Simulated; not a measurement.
# N2Sm4S3, PBE: a self-consistent calculation at fixed positions

Program: an electronic-structure code (development build), plane waves with its own PAW datasets. The cell is strained, with displaced atoms. It was generated, and needn't be a real material.

## Input

Lengths are in Å, energies in eV and positions fractional. Keys for the starting density, mixing and convergence are left out.

```yaml
crystal:
  lattice:
    - [-0.003269, 3.916636, -0.032901]
    - [6.568183, -1.96382, 0.003942]
    - [0.173666, 2.02374, -7.824889]
  atoms:
    - { symbol: "N", position: [0.210496, 0.898334, 0.35811] }
    - { symbol: "N", position: [0.719179, 0.049601, 0.651323] }
    - { symbol: Sm, position: [0.339972, 0.735294, 0.12341] }
    - { symbol: Sm, position: [0.723892, 0.291277, 0.871916] }
    - { symbol: S, position: [0.398812, 0.555025, 0.785511] }
    - { symbol: S, position: [0.591492, 0.454526, 0.232968] }
    - { symbol: S, position: [0.013288, 0.002234, 0.001161] }
    - { symbol: Sm, position: [0.088272, 0.870095, 0.644358] }
    - { symbol: Sm, position: [0.845993, 0.134145, 0.382106] }
kpoints:
  mp_grid: { grid: [5, 3, 3], shift: [0.5, 0.5, 0.5] }
magnetization:
  spin_polarized: false
scf:
  occupations: { method: fermi_dirac }
  lower_state_search: "off"
hamiltonian:
  pseudopotentials: { kind: paw }
  xc: pbe
basis:
  ecutwfc: 420
```

## Result

- Free energy: -36449.8925 eV per cell, -4049.9881 eV per atom (its zero depends on the PAW datasets)
- Energy extrapolated to zero smearing: -36448.4256 eV per cell
- Valence electrons: 92
- k-points at the start of the run: 23
- Spin: not polarised

Electrons near each atom are the smooth valence density's integral over a sphere (radii in Å: N 1.02, Sm 1.40, S 1.32). The spheres may overlap, only waves up to 11 Å⁻¹ are summed, and the values aren't ionic charges.

| Atom | Electrons |
|---|---|
| N 1 | 4.80 |
| N 2 | 4.89 |
| Sm 3 | 13.82 |
| Sm 4 | 13.73 |
| S 5 | 5.40 |
| S 6 | 5.32 |
| S 7 | 5.41 |
| Sm 8 | 13.91 |
| Sm 9 | 13.78 |

Long-wave Fourier components of the smooth valence density, as its integral over the cell times exp(-iG·r), in electrons:

| h k l | d, Å | Re | Im |
|---|---|---|---|
| 0 0 1 | 7.807 | 2.08 | 1.90 |
| 0 1 0 | 6.565 | 17.4 | 1.80 |
| 0 1 1 | 5.086 | -11.7 | 1.47 |
| 0 1 -1 | 4.965 | -20.2 | 0.47 |
| 0 0 2 | 3.904 | -7.44 | 1.21 |
| 1 0 1 | 3.666 | -18.0 | 1.87 |
| 1 -1 1 | 3.659 | 5.21 | 2.21 |
| 1 -1 0 | 3.643 | -13.4 | 1.80 |
| 1 0 0 | 3.628 | 5.15 | 4.05 |
| 0 1 2 | 3.392 | 35.1 | -4.79 |
| 0 1 -2 | 3.320 | -22.3 | 0.80 |
| 0 2 0 | 3.282 | -6.69 | 4.00 |
| 1 0 2 | 3.077 | -14.6 | 2.70 |
| 1 -1 2 | 3.058 | -3.07 | -1.74 |

This state isn't known to be the ground state.
